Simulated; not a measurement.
# CrSe, r2SCAN: a self-consistent calculation at fixed positions

Program: an electronic-structure code (development build), plane waves with its own PAW datasets. The cell is a known structure type with other elements put in, at an estimated volume. It was generated, and needn't be a real material.

## Input

Lengths are in Å, energies in eV and positions fractional. Keys for the starting density, mixing and convergence are left out.

```yaml
crystal:
  lattice:
    - [0.0, 2.89652166, 2.89652166]
    - [2.89652166, 0.0, 2.89652166]
    - [2.89652166, 2.89652166, 0.0]
  atoms:
    - { symbol: Cr, position: [0.0, 0.0, 0.0], spin: 4.0 }
    - { symbol: Se, position: [0.25, 0.25, 0.25] }
kpoints:
  mp_grid: { grid: [5, 5, 5], shift: [0.0, 0.0, 0.0] }
magnetization:
  spin_polarized: true
scf:
  occupations: { method: fermi_dirac, width: 0.0138 }
hamiltonian:
  pseudopotentials: { kind: paw }
  xc: r2scan
basis:
  ecutwfc: 500
```

## Result

- Free energy: -8861.8845 eV per cell, -4430.9423 eV per atom (its zero depends on the PAW datasets)
- Energy extrapolated to zero smearing: -8861.8837 eV per cell
- Valence electrons: 30
- k-points at the start of the run: 10
- Spin: collinear
- Total spin moment of the cell: about 4.0 μB

Electrons near each atom are the smooth valence density's integral over a sphere (radii in Å: Cr 1.40, Se 1.40). The spheres may overlap, only waves up to 11 Å⁻¹ are summed, and the values aren't ionic charges. The spin moments are the program's own, from other spheres that don't overlap.

| Atom | Electrons | Spin moment, μB |
|---|---|---|
| Cr 1 | 13.06 | 3.56 |
| Se 2 | 15.19 | -0.15 |

Long-wave Fourier components of the smooth valence density, as the integral over the cell of the density times exp(-iG·r), in electrons:

| h k l | d, Å | Re | Im |
|---|---|---|---|
| 0 1 0 | 3.345 | 9.97 | -11.7 |
| 1 0 0 | 3.345 | 9.97 | -11.7 |
| 1 1 1 | 3.345 | 9.97 | 11.7 |
| 0 0 1 | 3.345 | 9.97 | -11.7 |
| 0 1 1 | 2.897 | -1.47 | 0.00 |
| 1 0 1 | 2.897 | -1.47 | 0.00 |
| 1 1 0 | 2.897 | -1.47 | 0.00 |
| 0 1 -1 | 2.048 | 14.8 | 0.00 |
| 1 0 -1 | 2.048 | 14.8 | 0.00 |
| 1 1 2 | 2.048 | 14.8 | 0.00 |
| 1 2 1 | 2.048 | 14.8 | 0.00 |
| 1 -1 0 | 2.048 | 14.8 | 0.00 |
| 2 1 1 | 2.048 | 14.8 | 0.00 |
| 2 2 1 | 1.747 | 5.71 | -6.67 |

This state isn't known to be the ground state.
